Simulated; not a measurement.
# K2Cl2, a composed functional: a self-consistent calculation at fixed positions

Program: an electronic-structure code (development build), plane waves with its own PAW datasets. The cell is strained, with displaced atoms. It was generated, and needn't be a real material.

## Input

Lengths are in Å, energies in eV and positions fractional. Keys for the starting density, mixing and convergence are left out.

```yaml
crystal:
  lattice:
    - [-3.184422, 6.309762, 3.171337]
    - [3.101699, -0.02425, 3.137114]
    - [3.127551, 3.151497, -0.050102]
  atoms:
    - { symbol: K, position: [0.980913, 0.009917, 0.025331] }
    - { symbol: K, position: [0.469866, 0.516054, 0.041003] }
    - { symbol: Cl, position: [0.301302, 0.745191, 0.401932] }
    - { symbol: Cl, position: [0.775477, 0.269419, 0.507329] }
kpoints:
  mp_grid: { grid: [2, 3, 3], shift: [0, 0, 0] }
magnetization:
  spin_polarized: false
scf:
  occupations: { method: fermi_dirac }
hamiltonian:
  pseudopotentials: { kind: paw }
  xc:
    exchange: hjs_pbesol
    correlation: pbesol
    exx: { coeff: 0.222, omega: 0.244 }
basis:
  ecutwfc: 420
```

## Result

The hybrid ran on the mesh above. Its free energy and density were then corrected to a 3×5×5 mesh, by adding the change that a PBEsol run showed between the two meshes.

- Free energy: -5184.6924 eV per cell, -1296.1731 eV per atom (its zero depends on the PAW datasets)
- Valence electrons: 32
- k-points at the start of the run: 10
- Spin: not polarised

Electrons near each atom are the smooth valence density's integral over a sphere (radii in Å: K 1.40, Cl 1.28). The spheres may overlap, only waves up to 11 Å⁻¹ are summed, and the values aren't ionic charges.

| Atom | Electrons |
|---|---|
| K 1 | 7.84 |
| K 2 | 7.97 |
| Cl 3 | 6.30 |
| Cl 4 | 6.23 |

Long-wave Fourier components of the smooth valence density, as its integral over the cell times exp(-iG·r), in electrons:

| h k l | d, Å | Re | Im |
|---|---|---|---|
| 1 0 0 | 7.324 | -0.95 | -0.27 |
| 1 0 1 | 3.821 | -2.37 | 0.07 |
| 0 1 0 | 3.808 | -0.72 | 0.27 |
| 0 1 1 | 3.757 | 3.84 | 1.64 |
| 0 0 1 | 3.675 | 3.28 | -4.88 |
| 2 0 0 | 3.662 | 3.29 | 7.77 |
| 1 -1 0 | 3.635 | 2.67 | 4.48 |
| 1 1 1 | 3.599 | 3.11 | -1.55 |
| 1 1 0 | 3.170 | 18.0 | -1.43 |
| 2 0 1 | 3.159 | 18.0 | -0.43 |
| 1 -1 -1 | 3.135 | 15.4 | 1.33 |
| 1 0 -1 | 2.925 | 2.64 | -2.13 |
| 2 -1 0 | 2.891 | 1.75 | -1.45 |
| 2 1 1 | 2.876 | -1.59 | 0.38 |

This state isn't known to be the ground state.
